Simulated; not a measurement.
# DyCu2, r2SCAN: a self-consistent calculation at fixed positions

Program: an electronic-structure code (development build), plane waves with its own PAW datasets. The cell is a known structure type with other elements put in, at an estimated volume. It was generated, and needn't be a real material.

## Input

Lengths are in Å, energies in eV and positions fractional. Keys for the starting density, mixing and convergence are left out.

```yaml
crystal:
  lattice:
    - [2.083914, 3.609444, 0.0]
    - [-2.083914, 3.609444, 0.0]
    - [0.0, 0.0, 3.663276]
  atoms:
    - { symbol: Dy, position: [0.0, 0.0, 0.0] }
    - { symbol: Cu, position: [0.3333, 0.3334, 0.5] }
    - { symbol: Cu, position: [0.6666, 0.6667, 0.5] }
kpoints:
  mp_grid: { grid: [5, 5, 5], shift: [0.0, 0.0, 0.0] }
magnetization:
  spin_polarized: false
scf:
  occupations: { method: gaussian, width: 0.0413 }
  lower_state_search: standard
hamiltonian:
  pseudopotentials: { kind: paw }
  xc: r2scan
basis:
  ecutwfc: 500
```

## Result

- Free energy: -23876.3600 eV per cell, -7958.7867 eV per atom (its zero depends on the PAW datasets)
- Energy extrapolated to zero smearing: -23876.3506 eV per cell
- Valence electrons: 58
- k-points at the start of the run: 27
- Spin: not polarised

Electrons near each atom are the smooth valence density's integral over a sphere (radii in Å: Dy 1.40, Cu 1.40). The spheres may overlap, only waves up to 11 Å⁻¹ are summed, and the values aren't ionic charges.

| Atom | Electrons |
|---|---|
| Dy 1 | 17.92 |
| Cu 2 | 18.70 |
| Cu 3 | 18.70 |

Long-wave Fourier components of the smooth valence density, as the integral over the cell of the density times exp(-iG·r), in electrons:

| h k l | d, Å | Re | Im |
|---|---|---|---|
| 0 0 1 | 3.663 | -17.4 | 0.00 |
| 0 1 0 | 3.609 | -1.54 | 0.00 |
| 1 0 0 | 3.609 | -1.54 | 0.00 |
| 1 1 0 | 3.609 | -1.53 | 0.00 |
| 0 1 1 | 2.571 | 24.7 | 0.00 |
| 0 1 -1 | 2.571 | 24.7 | 0.00 |
| 1 0 1 | 2.571 | 24.7 | 0.00 |
| 1 0 -1 | 2.571 | 24.7 | 0.00 |
| 1 1 1 | 2.571 | 24.7 | 0.00 |
| 1 1 -1 | 2.571 | 24.7 | 0.00 |
| 1 -1 0 | 2.084 | 32.5 | 0.01 |
| 1 2 0 | 2.084 | 32.5 | -0.01 |
| 2 1 0 | 2.084 | 32.5 | 0.01 |
| 0 0 2 | 1.832 | 28.8 | 0.00 |

This state isn't known to be the ground state. Spin polarisation was switched off, and a magnetic state may lie much lower.
